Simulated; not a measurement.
# SnMn3N, PBE: a self-consistent calculation at fixed positions

Program: an electronic-structure code (development build), plane waves with its own PAW datasets. The cell is strained, with displaced atoms. It was generated, and needn't be a real material.

## Input

Lengths are in Å, energies in eV and positions fractional. Keys for the starting density, mixing and convergence are left out.

```yaml
crystal:
  lattice:
    - [4.013246, 0.017525, 0.059099]
    - [0.017525, 3.897804, 0.047596]
    - [0.059099, 0.047596, 3.973209]
  atoms:
    - { symbol: Sn, position: [0.986846, 0.978531, 0.990478] }
    - { symbol: Mn, position: [0.979055, 0.49391, 0.483036] }
    - { symbol: Mn, position: [0.499447, 0.937959, 0.486185] }
    - { symbol: Mn, position: [0.513839, 0.486127, 0.932504] }
    - { symbol: "N", position: [0.45618, 0.444292, 0.49108] }
kpoints:
  mp_grid: { grid: [5, 5, 5], shift: [0.0, 0.5, 0.0] }
magnetization:
  spin_polarized: false
scf:
  occupations: { method: fermi_dirac }
  lower_state_search: "off"
hamiltonian:
  pseudopotentials: { kind: paw }
  xc: pbe
basis:
  ecutwfc: 420
```

## Result

- Free energy: -18104.5284 eV per cell, -3620.9057 eV per atom (its zero depends on the PAW datasets)
- Energy extrapolated to zero smearing: -18104.3894 eV per cell
- Valence electrons: 64
- k-points at the start of the run: 63
- Spin: not polarised

Electrons near each atom are the smooth valence density's integral over a sphere (radii in Å: Sn 1.40, Mn 1.40, N 1.02). The spheres may overlap, only waves up to 11 Å⁻¹ are summed, and the values aren't ionic charges.

| Atom | Electrons |
|---|---|
| Sn 1 | 12.45 |
| Mn 2 | 14.98 |
| Mn 3 | 15.08 |
| Mn 4 | 15.17 |
| N 5 | 5.14 |

Long-wave Fourier components of the smooth valence density, as its integral over the cell times exp(-iG·r), in electrons:

| h k l | d, Å | Re | Im |
|---|---|---|---|
| 1 0 0 | 4.012 | -5.89 | 2.38 |
| 0 0 1 | 3.971 | -6.92 | 3.06 |
| 0 1 0 | 3.897 | -6.62 | 3.09 |
| 1 0 1 | 2.865 | 1.41 | -2.72 |
| 0 1 1 | 2.815 | 2.72 | -5.40 |
| 1 1 0 | 2.807 | 0.89 | -2.04 |
| 1 -1 0 | 2.784 | 1.37 | 0.48 |
| 1 0 -1 | 2.782 | 1.93 | 4.72 |
| 0 1 -1 | 2.749 | 1.56 | 1.13 |
| 1 1 1 | 2.334 | 28.0 | 10.0 |
| 1 -1 1 | 2.283 | 28.2 | 1.38 |
| 1 -1 -1 | 2.276 | 26.6 | -9.13 |
| 1 1 -1 | 2.252 | 27.9 | -0.83 |
| 2 0 0 | 2.006 | 29.1 | 2.69 |

This state isn't known to be the ground state.
